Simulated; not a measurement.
# Hf2Si4, PBE: a self-consistent calculation at fixed positions

Program: an electronic-structure code (development build), plane waves with its own PAW datasets. The cell is a known structure type with other elements put in, then strained and with its atoms displaced. It was generated, and needn't be a real material.

## Input

Lengths are in Å, energies in eV and positions fractional. Keys for the starting density, mixing and convergence are left out.

```yaml
crystal:
  lattice:
    - [4.271418, 0.02063, 0.002273]
    - [0.017362, 3.552615, -0.002313]
    - [-1.554702, -0.012434, 7.603541]
  atoms:
    - { symbol: Hf, position: [0.420146, 0.249102, 0.300426] }
    - { symbol: Hf, position: [0.61789, 0.767175, 0.730237] }
    - { symbol: Si, position: [0.82631, 0.219463, 0.032097] }
    - { symbol: Si, position: [0.11399, 0.714327, 0.987453] }
    - { symbol: Si, position: [0.071634, 0.229036, 0.577975] }
    - { symbol: Si, position: [0.9124, 0.727817, 0.40838] }
kpoints:
  mp_grid: { grid: [4, 5, 3], shift: [0.5, 0.0, 0.5] }
magnetization:
  spin_polarized: false
scf:
  occupations: { method: fermi_dirac }
  lower_state_search: "off"
hamiltonian:
  pseudopotentials: { kind: paw }
  xc: pbe
basis:
  ecutwfc: 420
```

## Result

- Free energy: -33986.5915 eV per cell, -5664.4319 eV per atom (its zero depends on the PAW datasets)
- Energy extrapolated to zero smearing: -33986.5592 eV per cell
- Valence electrons: 68
- k-points at the start of the run: 30
- Spin: not polarised

Electrons near each atom are the smooth valence density's integral over a sphere (radii in Å: Hf 1.40, Si 1.40). The spheres may overlap, only waves up to 11 Å⁻¹ are summed, and the values aren't ionic charges.

| Atom | Electrons |
|---|---|
| Hf 1 | 23.85 |
| Hf 2 | 23.83 |
| Si 3 | 3.59 |
| Si 4 | 3.60 |
| Si 5 | 3.64 |
| Si 6 | 3.69 |

Long-wave Fourier components of the smooth valence density, as its integral over the cell times exp(-iG·r), in electrons:

| h k l | d, Å | Re | Im |
|---|---|---|---|
| 0 0 1 | 7.604 | -9.58 | 0.37 |
| 1 0 0 | 4.185 | -27.1 | 4.73 |
| 1 0 -1 | 4.022 | 28.3 | -0.29 |
| 0 0 2 | 3.802 | -29.9 | 6.62 |
| 0 1 0 | 3.553 | 2.12 | -0.13 |
| 1 0 1 | 3.392 | -13.6 | 3.35 |
| 0 1 -1 | 3.220 | 33.7 | 1.51 |
| 0 1 1 | 3.217 | -34.3 | 5.45 |
| 1 0 -2 | 3.144 | 20.3 | 1.44 |
| 1 1 0 | 2.721 | -19.7 | 3.79 |
| 1 -1 0 | 2.696 | 16.7 | -1.26 |
| 1 1 -1 | 2.675 | -18.7 | 2.07 |
| 1 -1 -1 | 2.650 | 21.1 | 0.55 |
| 0 1 -2 | 2.598 | -13.2 | -1.92 |

This state isn't known to be the ground state.
